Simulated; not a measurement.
# I2Na2O4F3, a composed functional: a self-consistent calculation at fixed positions

Program: an electronic-structure code (development build), plane waves with its own PAW datasets. The cell is a crystal's, with a point defect. It was generated, and needn't be a real material.

## Input

Lengths are in Å, energies in eV and positions fractional. Keys for the starting density, mixing and convergence are left out.

```yaml
crystal:
  lattice:
    - [3.494439, 3.733038, 0.019902]
    - [3.483949, -3.723045, 0.052721]
    - [-0.077042, 0.033165, -7.630871]
  atoms:
    - { symbol: I, position: [0.514354, 0.458882, 0.760371] }
    - { symbol: I, position: [0.470827, 0.506511, 0.257998] }
    - { symbol: Na, position: [0.989691, 0.038815, 0.990327] }
    - { symbol: Na, position: [0.009021, 0.990853, 0.503323] }
    - { symbol: O, position: [0.697917, 0.316697, 0.955956] }
    - { symbol: O, position: [0.285355, 0.691936, 0.433505] }
    - { symbol: O, position: [0.296731, 0.682504, 0.047051] }
    - { symbol: O, position: [0.675814, 0.274598, 0.568725] }
    - { symbol: F, position: [0.252088, 0.18365, 0.742615] }
    - { symbol: F, position: [0.738728, 0.827198, 0.249866] }
    - { symbol: F, position: [0.862044, 0.744609, 0.75213] }
kpoints:
  mp_grid: { grid: [4, 4, 3], shift: [0.0, 0.5, 0.5] }
magnetization:
  spin_polarized: false
scf:
  occupations: { method: fermi_dirac, width: 0.0162 }
  lower_state_search: "off"
hamiltonian:
  pseudopotentials: { kind: paw }
  xc: { exchange: { rpw86: 0.57, b88: 0.43 }, correlation: vwn5 }
basis:
  ecutwfc: 420
```

## Result

- Free energy: -23012.5374 eV per cell, -2092.0489 eV per atom (its zero depends on the PAW datasets)
- Energy extrapolated to zero smearing: -23012.5333 eV per cell
- Valence electrons: 97
- k-points at the start of the run: 24
- Spin: not polarised

Electrons near each atom are the smooth valence density's integral over a sphere (radii in Å: I 1.40, Na 1.40, O 0.95, F 0.96). The spheres may overlap, only waves up to 11 Å⁻¹ are summed, and the values aren't ionic charges.

| Atom | Electrons |
|---|---|
| I 1 | 15.32 |
| I 2 | 15.10 |
| Na 3 | 8.31 |
| Na 4 | 8.31 |
| O 5 | 5.63 |
| O 6 | 5.62 |
| O 7 | 5.51 |
| O 8 | 5.61 |
| F 9 | 6.79 |
| F 10 | 6.70 |
| F 11 | 6.68 |

Long-wave Fourier components of the smooth valence density, as its integral over the cell times exp(-iG·r), in electrons:

| h k l | d, Å | Re | Im |
|---|---|---|---|
| 0 0 1 | 7.629 | 0.56 | 7.34 |
| 1 0 0 | 5.102 | -14.4 | 3.38 |
| 0 1 0 | 5.087 | -13.0 | 1.89 |
| 0 1 -1 | 4.274 | -17.8 | -2.89 |
| 1 0 -1 | 4.259 | 2.70 | -2.66 |
| 1 0 1 | 4.224 | -2.69 | 6.32 |
| 0 1 1 | 4.192 | 13.3 | -0.89 |
| 0 0 2 | 3.815 | -11.5 | 2.56 |
| 1 -1 0 | 3.728 | 35.0 | -3.65 |
| 1 1 0 | 3.489 | 39.4 | 8.49 |
| 1 -1 1 | 3.361 | 19.1 | 7.34 |
| 1 -1 -1 | 3.338 | -19.0 | -2.10 |
| 1 1 -1 | 3.198 | -0.07 | 1.24 |
| 1 1 1 | 3.148 | 1.70 | -6.67 |

This state isn't known to be the ground state.
